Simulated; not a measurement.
# SiF6N2, Hartree-Fock: a self-consistent calculation at fixed positions

Program: an electronic-structure code (development build), plane waves with its own PAW datasets. The cell is strained, with displaced atoms. It was generated, and needn't be a real material.

## Input

Lengths are in Å, energies in eV and positions fractional. Keys for the starting density, mixing and convergence are left out.

```yaml
crystal:
  lattice:
    - [5.871219, -0.011773, 0.029307]
    - [-2.945805, 4.743942, 0.116117]
    - [0.024269, 0.125047, 4.618052]
  atoms:
    - { symbol: Si, position: [0.020355, 0.002387, 0.99901] }
    - { symbol: F, position: [0.136668, 0.852028, 0.195994] }
    - { symbol: F, position: [0.144206, 0.270264, 0.196273] }
    - { symbol: F, position: [0.723197, 0.856668, 0.20382] }
    - { symbol: F, position: [0.868082, 0.118661, 0.791971] }
    - { symbol: F, position: [0.27978, 0.136115, 0.796636] }
    - { symbol: F, position: [0.884446, 0.744829, 0.789151] }
    - { symbol: "N", position: [0.335631, 0.663204, 0.244669] }
    - { symbol: "N", position: [0.655122, 0.328845, 0.753098] }
kpoints:
  mp_grid: { grid: [2, 2, 2], shift: [0, 0, 0] }
magnetization:
  spin_polarized: false
scf:
  occupations: { method: fermi_dirac, width: 0.042 }
hamiltonian:
  pseudopotentials: { kind: paw }
  xc: hf
basis:
  ecutwfc: 420
```

## Result

The hybrid ran on the mesh above. Its free energy and density were then corrected to a 4×4×4 mesh, by adding the change that a PBE run showed between the two meshes.

- Free energy: -6163.4988 eV per cell, -684.8332 eV per atom (its zero depends on the PAW datasets)
- Valence electrons: 56
- k-points at the start of the run: 8
- Spin: not polarised

Electrons near each atom are the smooth valence density's integral over a sphere (radii in Å: Si 1.40, F 0.96, N 1.02). The spheres may overlap, only waves up to 11 Å⁻¹ are summed, and the values aren't ionic charges.

| Atom | Electrons |
|---|---|
| Si 1 | 9.93 |
| F 2 | 6.95 |
| F 3 | 6.94 |
| F 4 | 6.89 |
| F 5 | 6.93 |
| F 6 | 6.96 |
| F 7 | 6.95 |
| N 8 | 3.78 |
| N 9 | 3.73 |

Long-wave Fourier components of the smooth valence density, as its integral over the cell times exp(-iG·r), in electrons:

| h k l | d, Å | Re | Im |
|---|---|---|---|
| 1 -1 0 | 4.999 | 14.1 | -0.64 |
| 1 0 0 | 4.979 | 13.1 | -1.20 |
| 0 1 0 | 4.733 | 13.9 | 0.97 |
| 0 0 1 | 4.613 | 13.2 | 0.32 |
| 1 0 1 | 3.449 | -5.73 | -0.23 |
| 1 -1 -1 | 3.424 | -6.32 | -0.93 |
| 0 1 1 | 3.397 | 16.2 | 1.81 |
| 1 -1 1 | 3.357 | 16.0 | 0.42 |
| 1 0 -1 | 3.322 | 15.3 | -1.97 |
| 0 1 -1 | 3.217 | -5.81 | -1.58 |
| 2 -1 0 | 2.936 | -0.95 | 0.04 |
| 1 -2 0 | 2.785 | 0.02 | 0.91 |
| 1 1 0 | 2.774 | -0.59 | 2.03 |
| 2 -2 0 | 2.500 | -14.8 | 2.11 |

This state isn't known to be the ground state.
